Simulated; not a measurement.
# Na2Be2H2, r2SCAN: a self-consistent calculation at fixed positions

Program: an electronic-structure code (development build), plane waves with its own PAW datasets. The cell is a known structure type with other elements put in, then strained and with its atoms displaced. It was generated, and needn't be a real material.

## Input

Lengths are in Å, energies in eV and positions fractional. Keys for the starting density, mixing and convergence are left out.

```yaml
crystal:
  lattice:
    - [3.514229, -0.055187, 0.017296]
    - [-1.804908, 2.89629, 0.055293]
    - [0.040515, 0.172946, 8.072353]
  atoms:
    - { symbol: Na, position: [0.001325, 0.994904, 0.002428] }
    - { symbol: Na, position: [0.99551, 0.99088, 0.495435] }
    - { symbol: Be, position: [0.328262, 0.663372, 0.749164] }
    - { symbol: Be, position: [0.661927, 0.329777, 0.247928] }
    - { symbol: H, position: [0.334461, 0.663017, 0.253931] }
    - { symbol: H, position: [0.656636, 0.333439, 0.749043] }
kpoints:
  mp_grid: { grid: [6, 6, 3], shift: [0.0, 0.0, 0.5] }
magnetization:
  spin_polarized: false
scf:
  occupations: { method: fermi_dirac, width: 0.1444 }
  lower_state_search: "off"
hamiltonian:
  pseudopotentials: { kind: paw }
  xc: r2scan
basis:
  ecutwfc: 500
```

## Result

- Free energy: -3191.0563 eV per cell, -531.8427 eV per atom (its zero depends on the PAW datasets)
- Energy extrapolated to zero smearing: -3191.0076 eV per cell
- Valence electrons: 24
- k-points at the start of the run: 56
- Spin: not polarised

Electrons near each atom are the smooth valence density's integral over a sphere (radii in Å: Na 1.40, Be 1.31, H 0.66). The spheres may overlap, only waves up to 11 Å⁻¹ are summed, and the values aren't ionic charges.

| Atom | Electrons |
|---|---|
| Na 1 | 8.39 |
| Na 2 | 8.38 |
| Be 3 | 1.41 |
| Be 4 | 1.43 |
| H 5 | 0.56 |
| H 6 | 0.56 |

Long-wave Fourier components of the smooth valence density, as its integral over the cell times exp(-iG·r), in electrons:

| h k l | d, Å | Re | Im |
|---|---|---|---|
| 0 0 1 | 8.066 | -0.01 | -0.37 |
| 0 0 2 | 4.033 | 11.2 | 0.19 |
| 1 -1 0 | 3.039 | 12.2 | -0.49 |
| 1 0 0 | 2.952 | 12.1 | 0.10 |
| 0 1 0 | 2.865 | 12.0 | 0.56 |
| 1 -1 -1 | 2.857 | -0.45 | 0.18 |
| 1 -1 1 | 2.831 | 0.48 | -0.36 |
| 1 0 1 | 2.801 | -0.43 | -0.51 |
| 1 0 -1 | 2.744 | 0.50 | 0.07 |
| 0 1 1 | 2.738 | 0.54 | -0.46 |
| 0 0 3 | 2.689 | 0.07 | -0.83 |
| 0 1 -1 | 2.664 | -0.57 | 0.10 |
| 1 -1 -2 | 2.444 | 12.8 | -0.56 |
| 1 0 2 | 2.419 | 12.8 | 0.29 |

This state isn't known to be the ground state.
